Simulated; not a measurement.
# BaSnAg2S4, PBE: a self-consistent calculation at fixed positions

Program: an electronic-structure code (development build), plane waves with its own PAW datasets. The cell is disordered. It was generated, and needn't be a real material.

## Input

Lengths are in Å, energies in eV and positions fractional. Keys for the starting density, mixing and convergence are left out.

```yaml
crystal:
  lattice:
    - [7.070813, -0.091772, -0.798372]
    - [-0.216541, 5.03971, -0.131057]
    - [-0.071961, 0.345992, 5.640114]
  atoms:
    - { symbol: Ba, position: [0.308538, 0.787134, 0.29589] }
    - { symbol: Sn, position: [0.757761, 0.985592, 0.765556] }
    - { symbol: Ag, position: [0.369632, 0.18902, 0.790258] }
    - { symbol: Ag, position: [0.98308, 0.496015, 0.856005] }
    - { symbol: S, position: [0.835385, 0.692164, 0.392044] }
    - { symbol: S, position: [0.061222, 0.263273, 0.442567] }
    - { symbol: S, position: [0.628806, 0.556232, 0.013717] }
    - { symbol: S, position: [0.731955, 0.14513, 0.245056] }
kpoints:
  mp_grid: { grid: [3, 4, 3], shift: [0.0, 0.5, 0.0] }
magnetization:
  spin_polarized: false
scf:
  occupations: { method: fermi_dirac }
  lower_state_search: "off"
hamiltonian:
  pseudopotentials: { kind: paw }
  xc: pbe
basis:
  ecutwfc: 420
```

## Result

- Free energy: -30763.2779 eV per cell, -3845.4097 eV per atom (its zero depends on the PAW datasets)
- Energy extrapolated to zero smearing: -30763.2159 eV per cell
- Valence electrons: 86
- k-points at the start of the run: 18
- Spin: not polarised

Electrons near each atom are the smooth valence density's integral over a sphere (radii in Å: Ba 1.40, Sn 1.40, Ag 1.40, S 1.32). The spheres may overlap, only waves up to 11 Å⁻¹ are summed, and the values aren't ionic charges.

| Atom | Electrons |
|---|---|
| Ba 1 | 7.33 |
| Sn 2 | 12.09 |
| Ag 3 | 17.92 |
| Ag 4 | 17.91 |
| S 5 | 5.16 |
| S 6 | 5.16 |
| S 7 | 5.22 |
| S 8 | 5.16 |

Long-wave Fourier components of the smooth valence density, as the integral over the cell of the density times exp(-iG·r), in electrons:

| h k l | d, Å | Re | Im |
|---|---|---|---|
| 1 0 0 | 7.052 | 6.53 | 5.50 |
| 0 0 1 | 5.604 | 10.3 | 24.4 |
| 0 1 0 | 5.037 | -0.98 | -10.5 |
| 1 0 -1 | 4.678 | -0.76 | 0.25 |
| 1 -1 0 | 4.196 | -8.85 | -3.20 |
| 1 0 1 | 4.145 | -0.23 | 4.68 |
| 1 1 0 | 4.008 | -26.1 | 6.92 |
| 0 1 1 | 3.802 | 6.13 | -1.60 |
| 0 1 -1 | 3.692 | -23.8 | -4.19 |
| 1 -1 -1 | 3.529 | -11.3 | -6.44 |
| 2 0 0 | 3.526 | -2.07 | 17.1 |
| 1 1 -1 | 3.335 | 5.46 | 27.3 |
| 1 -1 1 | 3.211 | 0.25 | -4.18 |
| 1 1 1 | 3.190 | -20.0 | -24.4 |

This state isn't known to be the ground state.
